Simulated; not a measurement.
# NdSe, PBE +U: a self-consistent calculation at fixed positions

Program: an electronic-structure code (development build), plane waves with its own PAW datasets. The cell is a known structure type with other elements put in, at an estimated volume. It was generated, and needn't be a real material.

## Input

Lengths are in Å, energies in eV and positions fractional. Keys for the starting density, mixing and convergence are left out.

```yaml
crystal:
  lattice:
    - [0.0, 3.13224423, 3.13224423]
    - [3.13224423, 0.0, 3.13224423]
    - [3.13224423, 3.13224423, 0.0]
  atoms:
    - { symbol: Nd, position: [0.0, 0.0, 0.0], spin: 3.0 }
    - { symbol: Se, position: [0.5, 0.5, 0.5] }
kpoints:
  mp_grid: { grid: [5, 5, 5], shift: [0.0, 0.0, 0.0] }
magnetization:
  spin_polarized: true
scf:
  occupations: { method: fermi_dirac }
hamiltonian:
  pseudopotentials: { kind: paw }
  xc: pbe
  hubbard:
    sites: [{ species: Nd, l: f, u_eff: 3.79 }]
    projectors: all-electron-ortho-atomic
basis:
  ecutwfc: 420
```

## Result

- Free energy: -12803.4254 eV per cell, -6401.7127 eV per atom (its zero depends on the PAW datasets)
- Energy extrapolated to zero smearing: -12803.4074 eV per cell
- Valence electrons: 30
- k-points at the start of the run: 63 (the crystal's symmetry wasn't imposed)
- Spin: collinear
- Total spin moment of the cell: about 3.9 μB

Electrons near each atom are the smooth valence density's integral over a sphere (radii in Å: Nd 1.40, Se 1.40). The spheres may overlap, only waves up to 11 Å⁻¹ are summed, and the values aren't ionic charges. The spin moments are the program's own, from other spheres that don't overlap.

| Atom | Electrons | Spin moment, μB |
|---|---|---|
| Nd 1 | 11.65 | 3.73 |
| Se 2 | 15.11 | -0.05 |

Eigenvalues of the Hubbard occupation matrices (spin up; spin down):

- Nd 1 4f: 0.00 0.01 0.01 0.87 0.98 0.98 0.98; 0.00 0.00 0.00 0.00 0.01 0.01 0.01

Long-wave Fourier components of the smooth valence density, as its integral over the cell times exp(-iG·r), in electrons:

| h k l | d, Å | Re | Im |
|---|---|---|---|
| 0 1 0 | 3.617 | -4.05 | 0.00 |
| 1 0 0 | 3.617 | -4.05 | 0.00 |
| 0 0 1 | 3.617 | -4.05 | 0.00 |
| 1 1 1 | 3.617 | -4.06 | 0.00 |
| 0 1 1 | 3.132 | 18.3 | 0.00 |
| 1 0 1 | 3.132 | 18.3 | 0.00 |
| 1 1 0 | 3.132 | 18.3 | 0.00 |
| 1 -1 0 | 2.215 | 12.8 | 0.00 |
| 0 1 -1 | 2.215 | 12.8 | 0.00 |
| 1 0 -1 | 2.215 | 12.8 | 0.00 |
| 1 2 1 | 2.215 | 12.8 | 0.00 |
| 2 1 1 | 2.215 | 12.8 | 0.00 |
| 1 1 2 | 2.215 | 12.8 | 0.00 |
| 0 2 1 | 1.889 | -4.36 | 0.00 |

This state isn't known to be the ground state. An open f shell has many self-consistent states, and a run often ends in a higher one.
